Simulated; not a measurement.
# S4CdAl2, r2SCAN with spin-orbit coupling: a self-consistent calculation at fixed positions

Program: an electronic-structure code (development build), plane waves with its own PAW datasets. The cell is strained, with displaced atoms. It was generated, and needn't be a real material.

## Input

Lengths are in Å, energies in eV and positions fractional. Keys for the starting density, mixing and convergence are left out.

```yaml
crystal:
  lattice:
    - [0.031465, 5.590191, 0.012704]
    - [5.662715, 0.031465, -0.186663]
    - [3.0202, 2.799046, -5.26347]
  atoms:
    - { symbol: S, position: [0.417482, 0.347637, 0.715518] }
    - { symbol: S, position: [0.590791, 0.14093, 0.273478] }
    - { symbol: S, position: [0.923165, 0.889804, 0.738394] }
    - { symbol: S, position: [0.130393, 0.640628, 0.255077] }
    - { symbol: Cd, position: [0.510465, 0.513206, 0.035219] }
    - { symbol: Al, position: [0.717824, 0.170362, 0.551028] }
    - { symbol: Al, position: [0.993643, 0.068388, 0.99137] }
kpoints:
  mp_grid: { grid: [4, 4, 4], shift: [0.5, 0.0, 0.5] }
magnetization:
  noncollinear: true
  spin_orbit: true
scf:
  occupations: { method: fermi_dirac, width: 0.0502 }
hamiltonian:
  pseudopotentials: { kind: paw_fr }
  xc: r2scan
basis:
  ecutwfc: 500
```

## Result

- Free energy: -12967.9359 eV per cell, -1852.5623 eV per atom (its zero depends on the PAW datasets)
- Energy extrapolated to zero smearing: -12967.9359 eV per cell
- Valence electrons: 50
- k-points at the start of the run: 32
- Spin: spinor wavefunctions, with every site's spin moment under 0.01 μB

Electrons near each atom are the smooth valence density's integral over a sphere (radii in Å: S 1.32, Cd 1.40, Al 1.40). The spheres may overlap, only waves up to 11 Å⁻¹ are summed, and the values aren't ionic charges.

| Atom | Electrons |
|---|---|
| S 1 | 5.49 |
| S 2 | 5.60 |
| S 3 | 5.45 |
| S 4 | 5.32 |
| Cd 5 | 19.10 |
| Al 6 | 2.44 |
| Al 7 | 1.93 |

Long-wave Fourier components of the smooth valence density, as its integral over the cell times exp(-iG·r), in electrons:

| h k l | d, Å | Re | Im |
|---|---|---|---|
| 0 0 1 | 5.168 | 14.5 | -3.30 |
| 0 1 1 | 5.104 | -14.2 | 8.11 |
| 1 0 0 | 4.927 | -16.3 | 1.49 |
| 1 0 1 | 4.906 | -14.7 | 4.33 |
| 0 1 0 | 4.827 | -14.0 | -1.14 |
| 1 1 1 | 3.998 | 14.6 | -6.38 |
| 1 -1 0 | 3.952 | 15.1 | -2.89 |
| 1 1 2 | 3.230 | 11.9 | -19.7 |
| 1 -1 -1 | 3.218 | 13.6 | -7.54 |
| 1 1 0 | 3.098 | 15.8 | 9.15 |
| 1 -1 1 | 3.066 | 14.5 | 8.13 |
| 0 1 2 | 3.033 | -12.3 | 7.39 |
| 1 0 -1 | 2.940 | -11.6 | -2.76 |
| 1 0 2 | 2.926 | -11.5 | 7.22 |

This state isn't known to be the ground state.
